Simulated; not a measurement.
# Pt2Cl2, r2SCAN: a self-consistent calculation at fixed positions

Program: an electronic-structure code (development build), plane waves with its own PAW datasets. The cell is a known structure type with other elements put in, then strained and with its atoms displaced. It was generated, and needn't be a real material.

## Input

Lengths are in Å, energies in eV and positions fractional. Keys for the starting density, mixing and convergence are left out.

```yaml
crystal:
  lattice:
    - [0.013575, 5.701012, 0.032046]
    - [5.752023, 0.013575, -0.006236]
    - [2.888062, 2.830246, -4.830601]
  atoms:
    - { symbol: Pt, position: [0.100788, 0.134442, 0.770902] }
    - { symbol: Pt, position: [0.888588, 0.887182, 0.204938] }
    - { symbol: Cl, position: [0.348096, 0.340642, 0.29824] }
    - { symbol: Cl, position: [0.691278, 0.669501, 0.662205] }
kpoints:
  mp_grid: { grid: [4, 4, 4], shift: [0.5, 0.5, 0.0] }
magnetization:
  spin_polarized: false
scf:
  occupations: { method: fermi_dirac }
  lower_state_search: "off"
hamiltonian:
  pseudopotentials: { kind: paw }
  xc: r2scan
basis:
  ecutwfc: 500
```

## Result

- Free energy: -27235.7824 eV per cell, -6808.9456 eV per atom (its zero depends on the PAW datasets)
- Energy extrapolated to zero smearing: -27235.7036 eV per cell
- Valence electrons: 50
- k-points at the start of the run: 32
- Spin: not polarised

Electrons near each atom are the smooth valence density's integral over a sphere (radii in Å: Pt 1.40, Cl 1.28). The spheres may overlap, only waves up to 11 Å⁻¹ are summed, and the values aren't ionic charges.

| Atom | Electrons |
|---|---|
| Pt 1 | 17.16 |
| Pt 2 | 17.23 |
| Cl 3 | 6.15 |
| Cl 4 | 6.20 |

Long-wave Fourier components of the smooth valence density, as its integral over the cell times exp(-iG·r), in electrons:

| h k l | d, Å | Re | Im |
|---|---|---|---|
| 0 1 1 | 4.950 | 18.3 | -0.36 |
| 0 1 0 | 4.941 | 15.4 | -1.26 |
| 1 0 0 | 4.937 | 18.0 | 1.38 |
| 1 0 1 | 4.889 | 15.8 | 2.45 |
| 0 0 1 | 4.843 | 1.75 | -0.12 |
| 1 1 1 | 4.059 | 35.9 | 0.80 |
| 1 -1 0 | 4.039 | 35.6 | 1.80 |
| 1 1 0 | 3.121 | -0.73 | 0.50 |
| 1 -1 -1 | 3.117 | 3.82 | 0.91 |
| 1 1 2 | 3.101 | 4.11 | 0.53 |
| 1 -1 1 | 3.088 | -0.44 | 0.33 |
| 0 2 1 | 2.876 | 26.6 | -0.83 |
| 2 0 1 | 2.850 | 26.4 | 2.12 |
| 1 0 -1 | 2.823 | -2.69 | -1.17 |

This state isn't known to be the ground state.
